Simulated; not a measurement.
# IAs4O6K, PBE: a self-consistent calculation at fixed positions

Program: an electronic-structure code (development build), plane waves with its own PAW datasets. The cell is a slab in vacuum. It was generated, and needn't be a real material.

## Input

Lengths are in Å, energies in eV and positions fractional. Keys for the starting density, mixing and convergence are left out.

```yaml
crystal:
  lattice:
    - [9.086258, 0.0, 0.0]
    - [-0.059663, 5.190133, 0.0]
    - [0.0, 0.0, 13.622195]
  atoms:
    - { symbol: I, position: [0.016966, 0.409669, 0.267421] }
    - { symbol: As, position: [0.218009, 0.436842, 0.054003] }
    - { symbol: As, position: [0.214315, 0.923352, 0.156581] }
    - { symbol: As, position: [0.780411, 0.415169, 0.047819] }
    - { symbol: As, position: [0.789477, 0.911505, 0.160074] }
    - { symbol: O, position: [0.33691, 0.668139, 0.102168] }
    - { symbol: O, position: [0.33655, 0.921303, 0.266794] }
    - { symbol: O, position: [0.314709, 0.135668, 0.110264] }
    - { symbol: O, position: [0.667506, 0.169258, 0.101812] }
    - { symbol: O, position: [0.679728, 0.91899, 0.274647] }
    - { symbol: O, position: [0.681402, 0.663265, 0.119352] }
    - { symbol: K, position: [0.516248, 0.409768, 0.273917] }
kpoints:
  mp_grid: { grid: [2, 4, 1], shift: [0.0, 0.0, 0.0] }
magnetization:
  spin_polarized: false
scf:
  occupations: { method: fermi_dirac }
  lower_state_search: "off"
hamiltonian:
  pseudopotentials: { kind: paw }
  xc: pbe
basis:
  ecutwfc: 420
```

## Result

- Free energy: -31872.7673 eV per cell, -2656.0639 eV per atom (its zero depends on the PAW datasets)
- Energy extrapolated to zero smearing: -31872.6875 eV per cell
- Valence electrons: 122
- k-points at the start of the run: 6
- Spin: not polarised

Electrons near each atom are the smooth valence density's integral over a sphere (radii in Å: I 1.40, As 1.40, O 0.95, K 1.40). The spheres may overlap, only waves up to 11 Å⁻¹ are summed, and the values aren't ionic charges.

| Atom | Electrons |
|---|---|
| I 1 | 14.98 |
| As 2 | 14.39 |
| As 3 | 15.70 |
| As 4 | 14.42 |
| As 5 | 15.03 |
| O 6 | 5.73 |
| O 7 | 5.49 |
| O 8 | 5.93 |
| O 9 | 5.68 |
| O 10 | 5.50 |
| O 11 | 5.79 |
| K 12 | 7.79 |

Long-wave Fourier components of the smooth valence density, as the integral over the cell of the density times exp(-iG·r), in electrons:

| h k l | d, Å | Re | Im |
|---|---|---|---|
| 0 0 1 | 13.622 | 57.2 | -85.5 |
| 1 0 0 | 9.086 | 3.46 | -0.60 |
| 1 0 1 | 7.559 | -0.28 | -3.03 |
| 1 0 -1 | 7.559 | 1.25 | 2.06 |
| 0 0 2 | 6.811 | -18.1 | -54.5 |
| 1 0 2 | 5.450 | -3.86 | 1.16 |
| 1 0 -2 | 5.450 | -1.08 | -0.66 |
| 0 1 0 | 5.190 | -7.56 | -4.04 |
| 0 1 1 | 4.850 | -5.96 | -6.97 |
| 0 1 -1 | 4.850 | -9.55 | 0.96 |
| 2 0 0 | 4.543 | -42.3 | -3.31 |
| 0 0 3 | 4.541 | -8.29 | -13.9 |
| 1 -1 0 | 4.529 | -9.85 | 5.45 |
| 1 1 0 | 4.484 | -9.08 | -5.87 |

This state isn't known to be the ground state.
